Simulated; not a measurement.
# Sb2ZnNa6, PBE: a self-consistent calculation at fixed positions

Program: an electronic-structure code (development build), plane waves with its own PAW datasets. The cell is a known structure type with other elements put in, at an estimated volume. It was generated, and needn't be a real material.

## Input

Lengths are in Å, energies in eV and positions fractional. Keys for the starting density, mixing and convergence are left out.

```yaml
crystal:
  lattice:
    - [0.0, 5.47291, 0.0]
    - [5.038141, -2.736455, 0.0]
    - [1.307717, 0.0, -9.223093]
  atoms:
    - { symbol: Sb, position: [0.14474, 0.28948, 0.75097] }
    - { symbol: Sb, position: [0.85526, 0.71052, 0.24903] }
    - { symbol: Zn, position: [0.0, 0.0, 0.0] }
    - { symbol: Na, position: [0.4703, 0.9406, 0.7247] }
    - { symbol: Na, position: [0.5297, 0.0594, 0.2753] }
    - { symbol: Na, position: [0.2926, 0.5852, 0.0705] }
    - { symbol: Na, position: [0.7074, 0.4148, 0.9295] }
    - { symbol: Na, position: [0.1736, 0.3472, 0.4092] }
    - { symbol: Na, position: [0.8264, 0.6528, 0.5908] }
kpoints:
  mp_grid: { grid: [4, 4, 2], shift: [0.0, 0.0, 0.0] }
magnetization:
  spin_polarized: false
scf:
  occupations: { method: fermi_dirac, width: 0.0183 }
  lower_state_search: "off"
hamiltonian:
  pseudopotentials: { kind: paw }
  xc: pbe
basis:
  ecutwfc: 420
```

## Result

- Free energy: -25208.5927 eV per cell, -2800.9547 eV per atom (its zero depends on the PAW datasets)
- Energy extrapolated to zero smearing: -25208.5906 eV per cell
- Valence electrons: 96
- k-points at the start of the run: 14
- Spin: not polarised

Electrons near each atom are the smooth valence density's integral over a sphere (radii in Å: Sb 1.40, Zn 1.40, Na 1.40). The spheres may overlap, only waves up to 11 Å⁻¹ are summed, and the values aren't ionic charges.

| Atom | Electrons |
|---|---|
| Sb 1 | 13.14 |
| Sb 2 | 13.14 |
| Zn 3 | 11.20 |
| Na 4 | 8.25 |
| Na 5 | 8.25 |
| Na 6 | 8.26 |
| Na 7 | 8.26 |
| Na 8 | 8.24 |
| Na 9 | 8.24 |

Long-wave Fourier components of the smooth valence density, as its integral over the cell times exp(-iG·r), in electrons:

| h k l | d, Å | Re | Im |
|---|---|---|---|
| 0 0 1 | 9.223 | 9.98 | 0.00 |
| 0 1 0 | 4.988 | -3.44 | 0.00 |
| 1 0 0 | 4.798 | 12.8 | 0.00 |
| 1 -1 0 | 4.798 | 12.8 | 0.00 |
| 0 1 1 | 4.671 | 17.4 | 0.00 |
| 0 0 2 | 4.612 | -11.9 | 0.00 |
| 1 0 1 | 4.380 | 10.4 | 0.00 |
| 1 -1 -1 | 4.380 | 10.4 | 0.00 |
| 0 1 -1 | 4.151 | -9.86 | 0.00 |
| 1 0 -1 | 4.144 | -4.28 | 0.00 |
| 1 -1 1 | 4.144 | -4.28 | 0.00 |
| 0 1 2 | 3.651 | 8.68 | 0.00 |
| 1 0 2 | 3.443 | 10.5 | 0.00 |
| 1 -1 -2 | 3.443 | 10.5 | 0.00 |

This state isn't known to be the ground state.
